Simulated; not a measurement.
# TbNiO6Ba2, PBE: a self-consistent calculation at fixed positions

Program: an electronic-structure code (development build), plane waves with its own PAW datasets. The cell is a known structure type with other elements put in, then strained and with its atoms displaced. It was generated, and needn't be a real material.

## Input

Lengths are in Å, energies in eV and positions fractional. Keys for the starting density, mixing and convergence are left out.

```yaml
crystal:
  lattice:
    - [-0.010339, 4.225422, 4.154771]
    - [4.241092, -0.037039, 4.181471]
    - [4.14416, 4.155189, 0.059893]
  atoms:
    - { symbol: Tb, position: [0.463391, 0.522614, 0.4782] }
    - { symbol: Ni, position: [0.02526, 0.95255, 0.000428] }
    - { symbol: O, position: [0.789095, 0.210207, 0.230724] }
    - { symbol: O, position: [0.238306, 0.784285, 0.213808] }
    - { symbol: O, position: [0.247724, 0.795712, 0.750451] }
    - { symbol: O, position: [0.758754, 0.20061, 0.809142] }
    - { symbol: O, position: [0.252027, 0.184812, 0.793662] }
    - { symbol: O, position: [0.772794, 0.762891, 0.23816] }
    - { symbol: Ba, position: [0.253977, 0.245923, 0.26194] }
    - { symbol: Ba, position: [0.727344, 0.75294, 0.778014] }
kpoints:
  mp_grid: { grid: [4, 4, 4], shift: [0.5, 0.0, 0.0] }
magnetization:
  spin_polarized: true
scf:
  occupations: { method: fermi_dirac }
hamiltonian:
  pseudopotentials: { kind: paw }
  xc: pbe
basis:
  ecutwfc: 420
```

## Result

- Free energy: -31092.9277 eV per cell, -3109.2928 eV per atom (its zero depends on the PAW datasets)
- Energy extrapolated to zero smearing: -31092.8373 eV per cell
- Valence electrons: 93
- k-points at the start of the run: 32
- Spin: collinear
- Total spin moment of the cell: about 6.9 μB

Electrons near each atom are the smooth valence density's integral over a sphere (radii in Å: Tb 1.40, Ni 1.38, O 0.95, Ba 1.40). The spheres may overlap, only waves up to 11 Å⁻¹ are summed, and the values aren't ionic charges. The spin moments are the program's own, from other spheres that don't overlap.

| Atom | Electrons | Spin moment, μB |
|---|---|---|
| Tb 1 | 16.88 | 5.94 |
| Ni 2 | 19.15 | 0.07 |
| O 3 | 5.53 | 0.17 |
| O 4 | 5.71 | 0.07 |
| O 5 | 5.70 | 0.06 |
| O 6 | 5.52 | 0.14 |
| O 7 | 5.59 | 0.11 |
| O 8 | 5.62 | 0.09 |
| Ba 9 | 7.37 | 0.00 |
| Ba 10 | 7.38 | 0.00 |

Long-wave Fourier components of the smooth valence density, as its integral over the cell times exp(-iG·r), in electrons:

| h k l | d, Å | Re | Im |
|---|---|---|---|
| 0 1 0 | 4.889 | 8.79 | 7.20 |
| 1 0 0 | 4.847 | 2.63 | -6.09 |
| 1 1 1 | 4.833 | 5.80 | -1.41 |
| 0 0 1 | 4.741 | 7.23 | -2.53 |
| 1 0 1 | 4.208 | 28.0 | 1.57 |
| 0 1 1 | 4.196 | 28.6 | 5.71 |
| 1 1 0 | 4.137 | 28.6 | 0.97 |
| 1 -1 0 | 3.010 | 21.3 | -2.31 |
| 1 2 1 | 2.977 | 22.7 | 5.94 |
| 2 1 1 | 2.962 | 21.3 | 3.88 |
| 0 1 -1 | 2.938 | 23.3 | -2.07 |
| 1 1 2 | 2.934 | 22.1 | 4.41 |
| 1 0 -1 | 2.916 | 21.9 | 2.19 |
| 0 2 1 | 2.558 | -0.52 | 8.93 |

This state isn't known to be the ground state. An open f shell has many self-consistent states, and a run often ends in a higher one.
